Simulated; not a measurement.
# Ba2Zn2F8, a composed functional: a self-consistent calculation at fixed positions

Program: an electronic-structure code (development build), plane waves with its own PAW datasets. The cell is a slab in vacuum. It was generated, and needn't be a real material.

## Input

Lengths are in Å, energies in eV and positions fractional. Keys for the starting density, mixing and convergence are left out.

```yaml
crystal:
  lattice:
    - [7.672876, 0.0, 0.0]
    - [0.001015, 5.990853, 0.0]
    - [0.0, 0.0, 20.45052565]
  atoms:
    - { symbol: Ba, position: [0.39711, 0.570956, 0.52218973] }
    - { symbol: Ba, position: [0.847311, 0.00687, 0.58436276] }
    - { symbol: Zn, position: [0.241233, 0.002489, 0.45088522] }
    - { symbol: Zn, position: [0.888031, 0.502947, 0.47547983] }
    - { symbol: F, position: [0.395347, 0.810289, 0.41563724] }
    - { symbol: F, position: [0.677869, 0.298987, 0.50847326] }
    - { symbol: F, position: [0.345704, 0.216273, 0.41696417] }
    - { symbol: F, position: [0.743456, 0.78754, 0.48857224] }
    - { symbol: F, position: [0.116237, 0.647613, 0.45970554] }
    - { symbol: F, position: [0.979857, 0.161404, 0.4741167] }
    - { symbol: F, position: [0.24489, 0.988113, 0.53816717] }
    - { symbol: F, position: [0.967192, 0.494211, 0.57110748] }
kpoints:
  mp_grid: { grid: [3, 3, 1], shift: [0.5, 0.5, 0.0] }
magnetization:
  spin_polarized: false
scf:
  occupations: { method: methfessel_paxton, width: 0.0419 }
  lower_state_search: "off"
hamiltonian:
  pseudopotentials: { kind: paw }
  xc:
    exchange: { pbe: { weight: 1.0, kappa: 0.488, mu: 0.2185 } }
    correlation: pbe
efield:
  axis: 3
  dipole_correction: true
basis:
  ecutwfc: 420
```

## Result

- Free energy: -24955.1381 eV per cell, -2079.5948 eV per atom (its zero depends on the PAW datasets)
- Energy extrapolated to zero smearing: -24955.1381 eV per cell
- Valence electrons: 100
- k-points at the start of the run: 5
- Spin: not polarised

Electrons near each atom are the smooth valence density's integral over a sphere (radii in Å: Ba 1.40, Zn 1.40, F 0.96). The spheres may overlap, only waves up to 11 Å⁻¹ are summed, and the values aren't ionic charges.

| Atom | Electrons |
|---|---|
| Ba 1 | 7.30 |
| Ba 2 | 7.30 |
| Zn 3 | 12.94 |
| Zn 4 | 11.23 |
| F 5 | 6.71 |
| F 6 | 6.66 |
| F 7 | 6.77 |
| F 8 | 6.65 |
| F 9 | 6.68 |
| F 10 | 6.65 |
| F 11 | 6.72 |
| F 12 | 6.65 |

Long-wave Fourier components of the smooth valence density, as its integral over the cell times exp(-iG·r), in electrons:

| h k l | d, Å | Re | Im |
|---|---|---|---|
| 0 0 1 | 20.451 | -93.8 | -4.93 |
| 0 0 2 | 10.225 | 77.0 | 9.55 |
| 1 0 0 | 7.673 | 13.5 | -8.34 |
| 1 0 1 | 7.184 | -22.6 | 12.4 |
| 1 0 -1 | 7.184 | -3.54 | 1.89 |
| 0 0 3 | 6.817 | -54.1 | -13.4 |
| 1 0 2 | 6.137 | 28.0 | -11.6 |
| 1 0 -2 | 6.137 | -4.00 | 4.20 |
| 0 1 0 | 5.991 | 3.61 | 2.43 |
| 0 1 1 | 5.749 | -1.56 | -4.47 |
| 0 1 -1 | 5.749 | -3.20 | -0.18 |
| 0 1 2 | 5.169 | -2.32 | 6.04 |
| 0 1 -2 | 5.169 | 0.74 | -2.05 |
| 0 0 4 | 5.113 | 30.9 | 15.8 |

This state isn't known to be the ground state.
